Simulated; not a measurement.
# Ge2SeRh2, a composed functional: a self-consistent calculation at fixed positions

Program: an electronic-structure code (development build), plane waves with its own PAW datasets. The cell is a crystal's, with a point defect. It was generated, and needn't be a real material.

## Input

Lengths are in Å, energies in eV and positions fractional. Keys for the starting density, mixing and convergence are left out.

```yaml
crystal:
  lattice:
    - [0.013528, 4.17384, -0.01168]
    - [4.175872, 0.013528, 0.008252]
    - [2.084904, 2.107548, -4.997435]
  atoms:
    - { symbol: Ge, position: [0.353329, 0.352419, 0.232001] }
    - { symbol: Ge, position: [0.642602, 0.617879, 0.751345] }
    - { symbol: Se, position: [0.020655, 0.008886, 0.986818] }
    - { symbol: Rh, position: [0.722505, 0.245686, 0.500186] }
    - { symbol: Rh, position: [0.277402, 0.746224, 0.484434] }
kpoints:
  mp_grid: { grid: [5, 5, 4], shift: [0.0, 0.5, 0.0] }
magnetization:
  spin_polarized: false
scf:
  occupations: { method: fermi_dirac }
  lower_state_search: "off"
hamiltonian:
  pseudopotentials: { kind: paw }
  xc: { exchange: { rpw86: 0.86, slater: 0.14 }, correlation: pbesol }
basis:
  ecutwfc: 420
```

## Result

- Free energy: -26960.1914 eV per cell, -5392.0383 eV per atom (its zero depends on the PAW datasets)
- Energy extrapolated to zero smearing: -26960.1520 eV per cell
- Valence electrons: 78
- k-points at the start of the run: 51
- Spin: not polarised

Electrons near each atom are the smooth valence density's integral over a sphere (radii in Å: Ge 1.40, Se 1.40, Rh 1.40). The spheres may overlap, only waves up to 11 Å⁻¹ are summed, and the values aren't ionic charges.

| Atom | Electrons |
|---|---|
| Ge 1 | 13.29 |
| Ge 2 | 13.29 |
| Se 3 | 14.77 |
| Rh 4 | 16.42 |
| Rh 5 | 16.43 |

Long-wave Fourier components of the smooth valence density, as its integral over the cell times exp(-iG·r), in electrons:

| h k l | d, Å | Re | Im |
|---|---|---|---|
| 0 0 1 | 4.996 | -13.3 | -0.17 |
| 1 0 1 | 3.859 | -2.44 | -1.59 |
| 0 1 0 | 3.858 | -2.15 | -2.05 |
| 0 1 1 | 3.847 | -3.22 | -2.04 |
| 1 0 0 | 3.844 | -5.46 | -1.77 |
| 1 1 1 | 2.962 | 8.09 | 0.30 |
| 1 -1 0 | 2.942 | 8.84 | -1.81 |
| 1 0 2 | 2.610 | 17.6 | 1.29 |
| 0 1 -1 | 2.609 | 21.2 | -0.83 |
| 0 1 2 | 2.599 | 18.0 | 2.87 |
| 1 0 -1 | 2.596 | 27.0 | -2.80 |
| 1 1 2 | 2.549 | 32.7 | 3.08 |
| 1 1 0 | 2.546 | 24.6 | -1.65 |
| 1 -1 1 | 2.543 | 30.1 | 0.45 |

This state isn't known to be the ground state.
